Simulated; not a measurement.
# Ni2O7S2, a composed functional: a self-consistent calculation at fixed positions

Program: an electronic-structure code (development build), plane waves with its own PAW datasets. The cell is a crystal's, with a point defect. It was generated, and needn't be a real material.

## Input

Lengths are in Å, energies in eV and positions fractional. Keys for the starting density, mixing and convergence are left out.

```yaml
crystal:
  lattice:
    - [2.506104, 3.789554, 0.013999]
    - [2.529878, -3.805182, 0.00125]
    - [-0.018749, -0.010304, -6.11175]
  atoms:
    - { symbol: Ni, position: [0.993359, 0.979113, 0.01057] }
    - { symbol: Ni, position: [0.021864, 0.021651, 0.491129] }
    - { symbol: O, position: [0.75313, 0.233236, 0.470617] }
    - { symbol: O, position: [0.746823, 0.264966, 0.005168] }
    - { symbol: O, position: [0.268699, 0.763381, 0.503201] }
    - { symbol: S, position: [0.341342, 0.6623, 0.732173] }
    - { symbol: S, position: [0.638916, 0.340522, 0.238072] }
    - { symbol: O, position: [0.734665, 0.781762, 0.765356] }
    - { symbol: O, position: [0.264526, 0.236822, 0.250339] }
    - { symbol: O, position: [0.798411, 0.70803, 0.276751] }
    - { symbol: O, position: [0.235668, 0.275336, 0.738673] }
kpoints:
  mp_grid: { grid: [4, 4, 3], shift: [0.0, 0.5, 0.0] }
magnetization:
  spin_polarized: false
scf:
  occupations: { method: fermi_dirac }
  lower_state_search: "off"
hamiltonian:
  pseudopotentials: { kind: paw }
  xc: { exchange: r2scan, correlation: pbe }
basis:
  ecutwfc: 500
```

## Result

- Free energy: -17471.6537 eV per cell, -1588.3322 eV per atom (its zero depends on the PAW datasets)
- Energy extrapolated to zero smearing: -17471.5391 eV per cell
- Valence electrons: 90
- k-points at the start of the run: 24
- Spin: not polarised

Electrons near each atom are the smooth valence density's integral over a sphere (radii in Å: Ni 1.38, O 0.95, S 1.32). The spheres may overlap, only waves up to 11 Å⁻¹ are summed, and the values aren't ionic charges.

| Atom | Electrons |
|---|---|
| Ni 1 | 17.81 |
| Ni 2 | 18.60 |
| O 3 | 5.79 |
| O 4 | 5.77 |
| O 5 | 5.88 |
| S 6 | 7.12 |
| S 7 | 8.11 |
| O 8 | 5.80 |
| O 9 | 5.91 |
| O 10 | 5.93 |
| O 11 | 5.81 |

Long-wave Fourier components of the smooth valence density, as its integral over the cell times exp(-iG·r), in electrons:

| h k l | d, Å | Re | Im |
|---|---|---|---|
| 0 0 1 | 6.112 | -6.47 | -2.91 |
| 0 1 0 | 4.209 | 26.2 | -5.20 |
| 1 0 0 | 4.185 | 26.6 | 3.19 |
| 1 -1 0 | 3.797 | 30.8 | -2.11 |
| 0 1 -1 | 3.472 | 5.14 | -0.67 |
| 1 0 -1 | 3.464 | -5.09 | 10.3 |
| 0 1 1 | 3.461 | -6.89 | -2.16 |
| 1 0 1 | 3.442 | 5.57 | 5.25 |
| 1 -1 -1 | 3.230 | 14.3 | -1.67 |
| 1 -1 1 | 3.220 | -6.25 | -3.16 |
| 0 0 2 | 3.056 | 18.1 | 1.89 |
| 1 1 0 | 2.518 | 23.1 | -0.85 |
| 0 1 -2 | 2.477 | 27.4 | -3.34 |
| 1 0 -2 | 2.476 | 28.2 | 2.70 |

This state isn't known to be the ground state.
